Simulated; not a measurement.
# CoN, PBE +U: a self-consistent calculation at fixed positions

Program: an electronic-structure code (development build), plane waves with its own PAW datasets. The cell is a known structure type with other elements put in, at an estimated volume. It was generated, and needn't be a real material.

## Input

Lengths are in Å, energies in eV and positions fractional. Keys for the starting density, mixing and convergence are left out.

```yaml
crystal:
  lattice:
    - [0.0, 2.01979432, 2.01979432]
    - [2.01979432, 0.0, 2.01979432]
    - [2.01979432, 2.01979432, 0.0]
  symmetry: { detect: false, time_reversal: true }
  atoms:
    - { symbol: Co, position: [0.0, 0.0, 0.0], spin: 4.0 }
    - { symbol: "N", position: [0.5, 0.5, 0.5] }
kpoints:
  mp_grid: { grid: [8, 8, 8], shift: [0.0, 0.0, 0.0] }
magnetization:
  spin_polarized: true
scf:
  occupations: { method: gaussian, width: 0.0183 }
  lower_state_search: "off"
hamiltonian:
  pseudopotentials: { kind: paw }
  xc: pbe
  hubbard:
    projectors: all-electron-ortho-atomic
    sites: [{ l: d, u_eff: 4.75, site: 0 }]
basis:
  ecutwfc: 420
```

## Result

- Free energy: -5506.4321 eV per cell, -2753.2161 eV per atom (its zero depends on the PAW datasets)
- Energy extrapolated to zero smearing: -5506.4320 eV per cell
- Valence electrons: 22
- k-points at the start of the run: 260
- Spin: collinear
- Total spin moment of the cell: about 2.0 μB

Electrons near each atom are the smooth valence density's integral over a sphere (radii in Å: Co 1.39, N 1.02). The spheres may overlap, only waves up to 11 Å⁻¹ are summed, and the values aren't ionic charges. The spin moments are the program's own, from other spheres that don't overlap.

| Atom | Electrons | Spin moment, μB |
|---|---|---|
| Co 1 | 17.24 | 2.08 |
| N 2 | 4.98 | -0.19 |

Eigenvalues of the Hubbard occupation matrices (spin up; spin down):

- Co 1 3d: 0.88 0.88 0.99 0.99 1.00; 0.09 0.26 0.26 0.99 0.99

Long-wave Fourier components of the smooth valence density, as its integral over the cell times exp(-iG·r), in electrons:

| h k l | d, Å | Re | Im |
|---|---|---|---|
| 0 0 1 | 2.332 | 8.11 | 0.00 |
| 0 1 0 | 2.332 | 8.11 | 0.00 |
| 1 0 0 | 2.332 | 8.11 | 0.00 |
| 1 1 1 | 2.332 | 8.18 | 0.00 |
| 0 1 1 | 2.020 | 11.7 | 0.00 |
| 1 0 1 | 2.020 | 11.7 | 0.00 |
| 1 1 0 | 2.020 | 11.7 | 0.00 |
| 0 1 -1 | 1.428 | 7.46 | 0.00 |
| 1 0 -1 | 1.428 | 7.46 | 0.00 |
| 1 1 2 | 1.428 | 7.64 | 0.00 |
| 1 2 1 | 1.428 | 7.64 | 0.00 |
| 1 -1 0 | 1.428 | 7.46 | 0.00 |
| 2 1 1 | 1.428 | 7.64 | 0.00 |
| 0 1 2 | 1.218 | 4.76 | 0.00 |

This state isn't known to be the ground state.
